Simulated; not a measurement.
# Hf2Zn4, a composed functional: a self-consistent calculation at fixed positions

Program: an electronic-structure code (development build), plane waves with its own PAW datasets. The cell matches entry 7221109 of the Crystallography Open Database, at 1.014 times its volume per atom.

## Input

Lengths are in Å, energies in eV and positions fractional. Keys for the starting density, mixing and convergence are left out.

```yaml
crystal:
  lattice:
    - [0.0, 3.67669, 3.67669]
    - [3.67669, 0.0, 3.67669]
    - [3.67669, 3.67669, 0.0]
  atoms:
    - { symbol: Hf, position: [0.0, 0.0, 0.0] }
    - { symbol: Hf, position: [0.25, 0.25, 0.25] }
    - { symbol: Zn, position: [0.625, 0.625, 0.625] }
    - { symbol: Zn, position: [0.125, 0.625, 0.625] }
    - { symbol: Zn, position: [0.625, 0.625, 0.125] }
    - { symbol: Zn, position: [0.625, 0.125, 0.625] }
kpoints:
  mp_grid: { grid: [3, 3, 3], shift: [0, 0, 0] }
magnetization:
  spin_polarized: false
scf:
  occupations: { method: methfessel_paxton, width: 0.0165 }
hamiltonian:
  pseudopotentials: { kind: paw }
  xc: { preset: r2scan0, exx: 0.242 }
basis:
  ecutwfc: 500
```

## Result

The hybrid ran on the mesh above. Its free energy and density were then corrected to a 4×4×4 mesh, by adding the change that an r2SCAN run showed between the two meshes.

- Free energy: -44755.6498 eV per cell, -7459.2750 eV per atom (its zero depends on the PAW datasets)
- Valence electrons: 100
- k-points at the start of the run: 4
- Spin: not polarised

Electrons near each atom are the smooth valence density's integral over a sphere (radii in Å: Hf 1.40, Zn 1.40). The spheres may overlap, only waves up to 11 Å⁻¹ are summed, and the values aren't ionic charges.

| Atom | Electrons |
|---|---|
| Hf 1 | 23.84 |
| Hf 2 | 23.84 |
| Zn 3 | 11.54 |
| Zn 4 | 11.54 |
| Zn 5 | 11.54 |
| Zn 6 | 11.54 |

Long-wave Fourier components of the smooth valence density, as its integral over the cell times exp(-iG·r), in electrons:

| h k l | d, Å | Re | Im |
|---|---|---|---|
| 0 0 1 | 4.245 | 6.80 | -6.80 |
| 0 1 0 | 4.245 | 6.80 | -6.80 |
| 1 0 0 | 4.245 | 6.80 | -6.80 |
| 1 1 1 | 4.245 | 6.80 | 6.80 |
| 0 1 -1 | 2.600 | 31.0 | 0.00 |
| 1 0 -1 | 2.600 | 31.0 | 0.00 |
| 1 1 2 | 2.600 | 31.0 | 0.00 |
| 1 2 1 | 2.600 | 31.0 | 0.00 |
| 1 -1 0 | 2.600 | 31.0 | 0.00 |
| 2 1 1 | 2.600 | 31.0 | 0.00 |
| 0 1 2 | 2.217 | 23.4 | 23.4 |
| 0 2 1 | 2.217 | 23.4 | 23.4 |
| 1 0 2 | 2.217 | 23.4 | 23.4 |
| 1 1 -1 | 2.217 | 23.4 | -23.4 |

This state isn't known to be the ground state.
